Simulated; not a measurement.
# Au5Ba, LDA: a self-consistent calculation at fixed positions

Program: an electronic-structure code (development build), plane waves with its own PAW datasets. The cell is a known structure type with other elements put in, at an estimated volume, with no exact symmetry. It was generated, and needn't be a real material.

## Input

Lengths are in Å, energies in eV and positions fractional. Keys for the starting density, mixing and convergence are left out.

```yaml
crystal:
  lattice:
    - [2.75888554, 4.84583595, 0.04320811]
    - [-2.87784136, 4.91451566, -0.08447077]
    - [0.10191789, -0.01901689, 4.50302021]
  atoms:
    - { symbol: Au, position: [0.326459, 0.303784, 0.996723] }
    - { symbol: Au, position: [0.693929, 0.655216, 0.038693] }
    - { symbol: Ba, position: [0.046586, 0.015615, 0.020956] }
    - { symbol: Au, position: [0.514586, 0.465957, 0.521626] }
    - { symbol: Au, position: [0.487424, 0.995362, 0.551795] }
    - { symbol: Au, position: [0.999809, 0.458322, 0.514594] }
kpoints:
  mp_grid: { grid: [4, 4, 4], shift: [0.5, 0.5, 0.0] }
magnetization:
  spin_polarized: false
scf:
  occupations: { method: fermi_dirac }
  lower_state_search: "off"
hamiltonian:
  pseudopotentials: { kind: paw }
  xc: lda
basis:
  ecutwfc: 420
```

## Result

- Free energy: -70106.1532 eV per cell, -11684.3589 eV per atom (its zero depends on the PAW datasets)
- Energy extrapolated to zero smearing: -70106.1222 eV per cell
- Valence electrons: 105
- k-points at the start of the run: 32
- Spin: not polarised

Electrons near each atom are the smooth valence density's integral over a sphere (radii in Å: Au 1.40, Ba 1.40). The spheres may overlap, only waves up to 11 Å⁻¹ are summed, and the values aren't ionic charges.

| Atom | Electrons |
|---|---|
| Au 1 | 18.08 |
| Au 2 | 17.95 |
| Ba 3 | 7.46 |
| Au 4 | 17.91 |
| Au 5 | 18.04 |
| Au 6 | 18.03 |

Long-wave Fourier components of the smooth valence density, as its integral over the cell times exp(-iG·r), in electrons:

| h k l | d, Å | Re | Im |
|---|---|---|---|
| 0 1 0 | 4.929 | -22.5 | -9.40 |
| 1 1 0 | 4.879 | -29.1 | -7.60 |
| 1 0 0 | 4.827 | -22.1 | -0.79 |
| 0 0 1 | 4.500 | -8.66 | 4.15 |
| 0 1 -1 | 3.397 | 2.22 | 1.10 |
| 1 0 1 | 3.350 | 8.82 | -5.29 |
| 1 1 -1 | 3.320 | 1.84 | 3.12 |
| 1 1 1 | 3.295 | -2.85 | -1.54 |
| 0 1 1 | 3.254 | 8.47 | 5.73 |
| 1 0 -1 | 3.236 | 2.39 | 3.08 |
| 1 2 0 | 2.846 | 12.0 | 3.14 |
| 1 -1 0 | 2.816 | 13.3 | -5.82 |
| 2 1 0 | 2.788 | 12.5 | -2.94 |
| 0 2 0 | 2.465 | 17.5 | 5.94 |

This state isn't known to be the ground state.
